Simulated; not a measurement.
# Rb2SH, r2SCAN: a self-consistent calculation at fixed positions

Program: an electronic-structure code (development build), plane waves with its own PAW datasets. The cell is a crystal's, with a point defect. It was generated, and needn't be a real material.

## Input

Lengths are in Å, energies in eV and positions fractional. Keys for the starting density, mixing and convergence are left out.

```yaml
crystal:
  lattice:
    - [0.036951, 3.977551, 3.967816]
    - [3.997003, -0.005793, 4.01056]
    - [3.98459, 4.007882, 0.006621]
  atoms:
    - { symbol: Rb, position: [0.226691, 0.231399, 0.271136] }
    - { symbol: Rb, position: [0.753732, 0.753505, 0.744997] }
    - { symbol: S, position: [0.029064, 0.992502, 0.991572] }
    - { symbol: H, position: [0.513752, 0.620557, 0.407756] }
kpoints:
  mp_grid: { grid: [4, 4, 4], shift: [0.5, 0.5, 0.5] }
magnetization:
  spin_polarized: false
scf:
  occupations: { method: fermi_dirac, width: 0.0656 }
  lower_state_search: "off"
hamiltonian:
  pseudopotentials: { kind: paw }
  xc: r2scan
basis:
  ecutwfc: 500
```

## Result

- Free energy: -7479.2255 eV per cell, -1869.8064 eV per atom (its zero depends on the PAW datasets)
- Energy extrapolated to zero smearing: -7479.1904 eV per cell
- Valence electrons: 25
- k-points at the start of the run: 32
- Spin: not polarised

Electrons near each atom are the smooth valence density's integral over a sphere (radii in Å: Rb 1.40, S 1.32, H 0.66). The spheres may overlap, only waves up to 11 Å⁻¹ are summed, and the values aren't ionic charges.

| Atom | Electrons |
|---|---|
| Rb 1 | 7.46 |
| Rb 2 | 7.46 |
| S 3 | 5.13 |
| H 4 | 0.52 |

Long-wave Fourier components of the smooth valence density, as its integral over the cell times exp(-iG·r), in electrons:

| h k l | d, Å | Re | Im |
|---|---|---|---|
| 0 1 0 | 4.624 | 4.63 | 0.95 |
| 1 1 1 | 4.615 | 2.64 | -0.16 |
| 0 0 1 | 4.605 | 2.65 | -0.26 |
| 1 0 0 | 4.559 | 4.45 | -0.67 |
| 1 0 1 | 3.995 | -6.42 | -0.19 |
| 1 1 0 | 3.986 | -6.41 | -2.42 |
| 0 1 1 | 3.972 | -6.31 | 0.26 |
| 0 1 -1 | 2.835 | 10.1 | 0.06 |
| 1 2 1 | 2.831 | 10.3 | 0.13 |
| 1 1 2 | 2.826 | 10.6 | 0.20 |
| 2 1 1 | 2.809 | 10.3 | 0.06 |
| 1 -1 0 | 2.808 | 10.4 | 0.01 |
| 1 0 -1 | 2.796 | 10.2 | -0.11 |
| 1 2 0 | 2.416 | 0.24 | 0.18 |

This state isn't known to be the ground state.
